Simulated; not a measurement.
# Li6Sb2, PBE0: a self-consistent calculation at fixed positions

Program: an electronic-structure code (development build), plane waves with its own PAW datasets. The cell is a known structure type with other elements put in, at an estimated volume. It was generated, and needn't be a real material.

## Input

Lengths are in Å, energies in eV and positions fractional. Keys for the starting density, mixing and convergence are left out.

```yaml
crystal:
  lattice:
    - [4.526862, 0.0, 0.0]
    - [-2.263431, 3.920383, 0.0]
    - [0.0, 0.0, 8.089601]
  atoms:
    - { symbol: Li, position: [0.0, 0.0, 0.25] }
    - { symbol: Li, position: [0.0, 0.0, 0.75] }
    - { symbol: Li, position: [0.3333, 0.6667, 0.5839] }
    - { symbol: Li, position: [0.6666, 0.3333, 0.0839] }
    - { symbol: Li, position: [0.3333, 0.6667, 0.9161] }
    - { symbol: Li, position: [0.6667, 0.3334, 0.4161] }
    - { symbol: Sb, position: [0.3333, 0.6667, 0.25] }
    - { symbol: Sb, position: [0.6666, 0.3333, 0.75] }
kpoints:
  mp_grid: { grid: [3, 3, 1], shift: [0, 0, 0] }
magnetization:
  spin_polarized: false
scf:
  occupations: { method: fermi_dirac }
hamiltonian:
  pseudopotentials: { kind: paw }
  xc: pbe0
basis:
  ecutwfc: 420
```

## Result

The hybrid ran on the mesh above. Its free energy and density were then corrected to a 5×5×3 mesh, by adding the change that a PBE run showed between the two meshes.

- Free energy: -14210.2072 eV per cell, -1776.2759 eV per atom (its zero depends on the PAW datasets)
- Valence electrons: 48
- k-points at the start of the run: 5
- Spin: not polarised

Electrons near each atom are the smooth valence density's integral over a sphere (radii in Å: Li 1.40, Sb 1.40). The spheres may overlap, only waves up to 11 Å⁻¹ are summed, and the values aren't ionic charges.

| Atom | Electrons |
|---|---|
| Li 1 | 2.88 |
| Li 2 | 2.88 |
| Li 3 | 2.71 |
| Li 4 | 2.70 |
| Li 5 | 2.70 |
| Li 6 | 2.71 |
| Sb 7 | 13.33 |
| Sb 8 | 13.33 |

Long-wave Fourier components of the smooth valence density, as its integral over the cell times exp(-iG·r), in electrons:

| h k l | d, Å | Re | Im |
|---|---|---|---|
| 0 0 2 | 4.045 | -22.4 | 0.00 |
| 0 1 0 | 3.920 | -10.9 | 0.00 |
| 1 0 0 | 3.920 | -10.9 | 0.00 |
| 1 -1 0 | 3.920 | -10.9 | 0.00 |
| 0 1 1 | 3.528 | 14.1 | 0.00 |
| 0 1 -1 | 3.528 | -14.1 | 0.00 |
| 1 0 1 | 3.528 | -14.1 | -0.01 |
| 1 0 -1 | 3.528 | 14.1 | 0.00 |
| 1 -1 1 | 3.528 | 14.1 | 0.00 |
| 1 -1 -1 | 3.528 | -14.1 | 0.00 |
| 0 1 2 | 2.815 | 3.01 | 0.00 |
| 0 1 -2 | 2.815 | 3.01 | 0.00 |
| 1 0 2 | 2.815 | 3.01 | 0.00 |
| 1 0 -2 | 2.815 | 3.01 | 0.00 |

This state isn't known to be the ground state.
